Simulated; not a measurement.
# Al2SrPd, a composed functional: a self-consistent calculation at fixed positions

Program: an electronic-structure code (development build), plane waves with its own PAW datasets. The cell is a known structure type with other elements put in, then strained and with its atoms displaced. It was generated, and needn't be a real material.

## Input

Lengths are in Å, energies in eV and positions fractional. Keys for the starting density, mixing and convergence are left out.

```yaml
crystal:
  lattice:
    - [0.116917, 3.5068, 3.331879]
    - [3.397908, 0.051266, 3.39753]
    - [3.345304, 3.519846, 0.103871]
  atoms:
    - { symbol: Al, position: [0.229862, 0.31081, 0.138764] }
    - { symbol: Al, position: [0.727961, 0.772962, 0.757654] }
    - { symbol: Sr, position: [0.968507, 0.015948, 0.069105] }
    - { symbol: Pd, position: [0.457613, 0.576711, 0.436023] }
kpoints:
  mp_grid: { grid: [5, 5, 5], shift: [0.5, 0.0, 0.0] }
magnetization:
  spin_polarized: false
scf:
  occupations: { method: fermi_dirac }
  lower_state_search: "off"
hamiltonian:
  pseudopotentials: { kind: paw }
  xc: { exchange: { rpw86: 0.55, slater: 0.45 }, correlation: lyp }
basis:
  ecutwfc: 420
```

## Result

- Free energy: -11467.3614 eV per cell, -2866.8404 eV per atom (its zero depends on the PAW datasets)
- Energy extrapolated to zero smearing: -11467.3388 eV per cell
- Valence electrons: 34
- k-points at the start of the run: 63
- Spin: not polarised

Electrons near each atom are the smooth valence density's integral over a sphere (radii in Å: Al 1.40, Sr 1.40, Pd 1.40). The spheres may overlap, only waves up to 11 Å⁻¹ are summed, and the values aren't ionic charges.

| Atom | Electrons |
|---|---|
| Al 1 | 2.10 |
| Al 2 | 2.12 |
| Sr 3 | 8.43 |
| Pd 4 | 17.30 |

Long-wave Fourier components of the smooth valence density, as its integral over the cell times exp(-iG·r), in electrons:

| h k l | d, Å | Re | Im |
|---|---|---|---|
| 1 1 1 | 3.996 | -8.47 | -4.80 |
| 0 1 0 | 3.918 | -6.47 | 5.91 |
| 0 0 1 | 3.829 | -6.45 | -7.65 |
| 1 0 0 | 3.810 | -7.36 | -2.44 |
| 1 0 1 | 3.487 | 14.0 | 6.02 |
| 0 1 1 | 3.309 | 15.5 | -3.73 |
| 1 1 0 | 3.309 | 15.9 | -2.01 |
| 1 1 2 | 2.423 | 10.4 | 2.99 |
| 2 1 1 | 2.413 | 11.9 | 3.73 |
| 1 2 1 | 2.402 | 12.1 | -4.12 |
| 0 1 -1 | 2.388 | 9.06 | -6.17 |
| 1 -1 0 | 2.379 | 9.99 | 7.30 |
| 1 0 -1 | 2.283 | 11.1 | 0.60 |
| 2 1 2 | 2.110 | -2.99 | -7.39 |

This state isn't known to be the ground state.
